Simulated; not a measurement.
# Br6TeCs2, a composed functional: a self-consistent calculation at fixed positions

Program: an electronic-structure code (development build), plane waves with its own PAW datasets. The cell is a known structure type with other elements put in, at an estimated volume, with no exact symmetry. It was generated, and needn't be a real material.

## Input

Lengths are in Å, energies in eV and positions fractional. Keys for the starting density, mixing and convergence are left out.

```yaml
crystal:
  lattice:
    - [0.14143928, 5.47916813, 5.37620756]
    - [5.52808593, 0.105218, 5.41242884]
    - [5.59409564, 5.58139913, 0.03920829]
  atoms:
    - { symbol: Br, position: [0.762872, 0.263925, 0.206819] }
    - { symbol: Br, position: [0.226543, 0.77924, 0.221327] }
    - { symbol: Br, position: [0.27577, 0.720927, 0.772591] }
    - { symbol: Br, position: [0.756071, 0.238997, 0.754197] }
    - { symbol: Br, position: [0.234821, 0.224566, 0.763947] }
    - { symbol: Br, position: [0.755387, 0.760191, 0.242591] }
    - { symbol: Te, position: [0.033146, 0.009957, 0.972579] }
    - { symbol: Cs, position: [0.232987, 0.275503, 0.243478] }
    - { symbol: Cs, position: [0.746463, 0.738851, 0.762708] }
kpoints:
  mp_grid: { grid: [3, 3, 3], shift: [0.0, 0.0, 0.5] }
magnetization:
  spin_polarized: false
scf:
  occupations: { method: fermi_dirac }
  lower_state_search: "off"
hamiltonian:
  pseudopotentials: { kind: paw }
  xc: { exchange: slater, correlation: none }
basis:
  ecutwfc: 420
```

## Result

- Free energy: -33064.4832 eV per cell, -3673.8315 eV per atom (its zero depends on the PAW datasets)
- Energy extrapolated to zero smearing: -33064.4831 eV per cell
- Valence electrons: 76
- k-points at the start of the run: 14
- Spin: not polarised

Electrons near each atom are the smooth valence density's integral over a sphere (radii in Å: Br 1.40, Te 1.40, Cs 1.40). The spheres may overlap, only waves up to 11 Å⁻¹ are summed, and the values aren't ionic charges.

| Atom | Electrons |
|---|---|
| Br 1 | 6.00 |
| Br 2 | 6.11 |
| Br 3 | 6.00 |
| Br 4 | 6.00 |
| Br 5 | 6.25 |
| Br 6 | 6.00 |
| Te 7 | 14.22 |
| Cs 8 | 6.62 |
| Cs 9 | 6.62 |

Long-wave Fourier components of the smooth valence density, as the integral over the cell of the density times exp(-iG·r), in electrons:

| h k l | d, Å | Re | Im |
|---|---|---|---|
| 1 1 1 | 6.397 | 17.1 | -0.90 |
| 0 0 1 | 6.336 | 18.6 | 2.41 |
| 0 1 0 | 6.238 | 13.2 | -0.75 |
| 1 0 0 | 6.183 | 15.1 | -2.30 |
| 0 1 1 | 5.487 | 11.5 | 1.52 |
| 1 0 1 | 5.475 | 11.5 | -2.89 |
| 1 1 0 | 5.374 | 11.1 | -5.34 |
| 1 1 2 | 3.951 | 12.5 | -0.73 |
| 1 2 1 | 3.866 | 11.7 | -3.19 |
| 2 1 1 | 3.836 | 11.2 | -5.52 |
| 0 1 -1 | 3.835 | 11.1 | -2.40 |
| 1 0 -1 | 3.813 | 11.1 | -2.48 |
| 1 -1 0 | 3.804 | 11.7 | -0.32 |
| 1 2 2 | 3.349 | 9.64 | 0.19 |

This state isn't known to be the ground state.
